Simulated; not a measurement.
# FeC2N2S2, PBEsol: a self-consistent calculation at fixed positions

Program: an electronic-structure code (development build), plane waves with its own PAW datasets. The cell is a known structure type with other elements put in, at an estimated volume. It was generated, and needn't be a real material.

## Input

Lengths are in Å, energies in eV and positions fractional. Keys for the starting density, mixing and convergence are left out.

```yaml
crystal:
  lattice:
    - [0.0, 3.78883703, 0.0]
    - [5.38868543, -1.89441852, 0.0]
    - [1.71415315, 0.0, -6.03277153]
  atoms:
    - { symbol: Fe, position: [0.0, 0.0, 0.0] }
    - { symbol: C, position: [0.76443, 0.52886, 0.78138] }
    - { symbol: C, position: [0.23557, 0.47114, 0.21862] }
    - { symbol: "N", position: [0.86195, 0.7239, 0.82706] }
    - { symbol: "N", position: [0.13805, 0.2761, 0.17294] }
    - { symbol: S, position: [0.61852, 0.23704, 0.73194] }
    - { symbol: S, position: [0.38148, 0.76296, 0.26806] }
kpoints:
  mp_grid: { grid: [5, 4, 3], shift: [0.5, 0.5, 0.0] }
magnetization:
  spin_polarized: false
scf:
  occupations: { method: fermi_dirac, width: 0.0824 }
  lower_state_search: "off"
hamiltonian:
  pseudopotentials: { kind: paw }
  xc: pbesol
basis:
  ecutwfc: 420
```

## Result

- Free energy: -7466.3177 eV per cell, -1066.6168 eV per atom (its zero depends on the PAW datasets)
- Energy extrapolated to zero smearing: -7466.2977 eV per cell
- Valence electrons: 46
- k-points at the start of the run: 30
- Spin: not polarised

Electrons near each atom are the smooth valence density's integral over a sphere (radii in Å: Fe 1.40, C 1.06, N 1.02, S 1.32). The spheres may overlap, only waves up to 11 Å⁻¹ are summed, and the values aren't ionic charges.

| Atom | Electrons |
|---|---|
| Fe 1 | 15.42 |
| C 2 | 4.81 |
| C 3 | 4.81 |
| N 4 | 5.31 |
| N 5 | 5.31 |
| S 6 | 5.50 |
| S 7 | 5.50 |

Long-wave Fourier components of the smooth valence density, as its integral over the cell times exp(-iG·r), in electrons:

| h k l | d, Å | Re | Im |
|---|---|---|---|
| 0 0 1 | 6.033 | 19.0 | 0.00 |
| 0 1 0 | 5.184 | 7.02 | 0.00 |
| 0 1 1 | 4.602 | 11.5 | 0.00 |
| 1 0 0 | 3.559 | 13.0 | 0.00 |
| 1 -1 0 | 3.559 | 13.0 | 0.00 |
| 0 1 -1 | 3.488 | 11.8 | 0.00 |
| 1 0 1 | 3.199 | 1.30 | 0.00 |
| 1 -1 -1 | 3.199 | 1.30 | 0.00 |
| 0 0 2 | 3.016 | -1.35 | 0.00 |
| 0 1 2 | 2.986 | 8.75 | 0.00 |
| 1 0 -1 | 2.946 | 25.6 | 0.00 |
| 1 -1 1 | 2.946 | 25.6 | 0.00 |
| 0 2 1 | 2.659 | 12.9 | 0.00 |
| 0 2 0 | 2.592 | 4.33 | 0.00 |

This state isn't known to be the ground state.
